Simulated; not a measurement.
# In2Nb6, a composed functional: a self-consistent calculation at fixed positions

Program: an electronic-structure code (development build), plane waves with its own PAW datasets. The cell is a known structure type with other elements put in, at an estimated volume. It was generated, and needn't be a real material.

## Input

Lengths are in Å, energies in eV and positions fractional. Keys for the starting density, mixing and convergence are left out.

```yaml
crystal:
  lattice:
    - [5.311961, 0.0, 0.0]
    - [0.0, 5.311961, 0.0]
    - [0.0, 0.0, 5.311961]
  atoms:
    - { symbol: In, position: [0.0, 0.0, 0.0] }
    - { symbol: In, position: [0.5, 0.5, 0.5] }
    - { symbol: Nb, position: [0.25, 0.0, 0.5] }
    - { symbol: Nb, position: [0.5, 0.75, 0.0] }
    - { symbol: Nb, position: [0.75, 0.0, 0.5] }
    - { symbol: Nb, position: [0.5, 0.25, 0.0] }
    - { symbol: Nb, position: [0.0, 0.5, 0.75] }
    - { symbol: Nb, position: [0.0, 0.5, 0.25] }
kpoints:
  mp_grid: { grid: [4, 4, 4], shift: [0.5, 0.5, 0.5] }
magnetization:
  spin_polarized: false
scf:
  occupations: { method: gaussian, width: 0.0778 }
  lower_state_search: "off"
hamiltonian:
  pseudopotentials: { kind: paw }
  xc: { exchange: r2scan, correlation: pbe }
basis:
  ecutwfc: 500
```

## Result

- Free energy: -38601.5068 eV per cell, -4825.1884 eV per atom (its zero depends on the PAW datasets)
- Energy extrapolated to zero smearing: -38601.4808 eV per cell
- Valence electrons: 104
- k-points at the start of the run: 4
- Spin: not polarised

Electrons near each atom are the smooth valence density's integral over a sphere (radii in Å: In 1.40, Nb 1.40). The spheres may overlap, only waves up to 11 Å⁻¹ are summed, and the values aren't ionic charges.

| Atom | Electrons |
|---|---|
| In 1 | 11.83 |
| In 2 | 11.83 |
| Nb 3 | 11.37 |
| Nb 4 | 11.37 |
| Nb 5 | 11.37 |
| Nb 6 | 11.37 |
| Nb 7 | 11.37 |
| Nb 8 | 11.37 |

Long-wave Fourier components of the smooth valence density, as its integral over the cell times exp(-iG·r), in electrons:

| h k l | d, Å | Re | Im |
|---|---|---|---|
| 0 1 1 | 3.756 | 1.17 | 0.00 |
| 0 1 -1 | 3.756 | 1.17 | 0.00 |
| 1 0 1 | 3.756 | 1.17 | 0.00 |
| 1 0 -1 | 3.756 | 1.17 | 0.00 |
| 1 1 0 | 3.756 | 1.17 | 0.00 |
| 1 -1 0 | 3.756 | 1.17 | 0.00 |
| 0 0 2 | 2.656 | 25.2 | 0.00 |
| 0 2 0 | 2.656 | 25.2 | 0.00 |
| 2 0 0 | 2.656 | 25.2 | 0.00 |
| 0 1 2 | 2.376 | 19.7 | 0.00 |
| 0 1 -2 | 2.376 | 19.7 | 0.00 |
| 0 2 1 | 2.376 | -19.7 | 0.00 |
| 0 2 -1 | 2.376 | -19.7 | 0.00 |
| 1 0 2 | 2.376 | -19.7 | 0.00 |

This state isn't known to be the ground state.
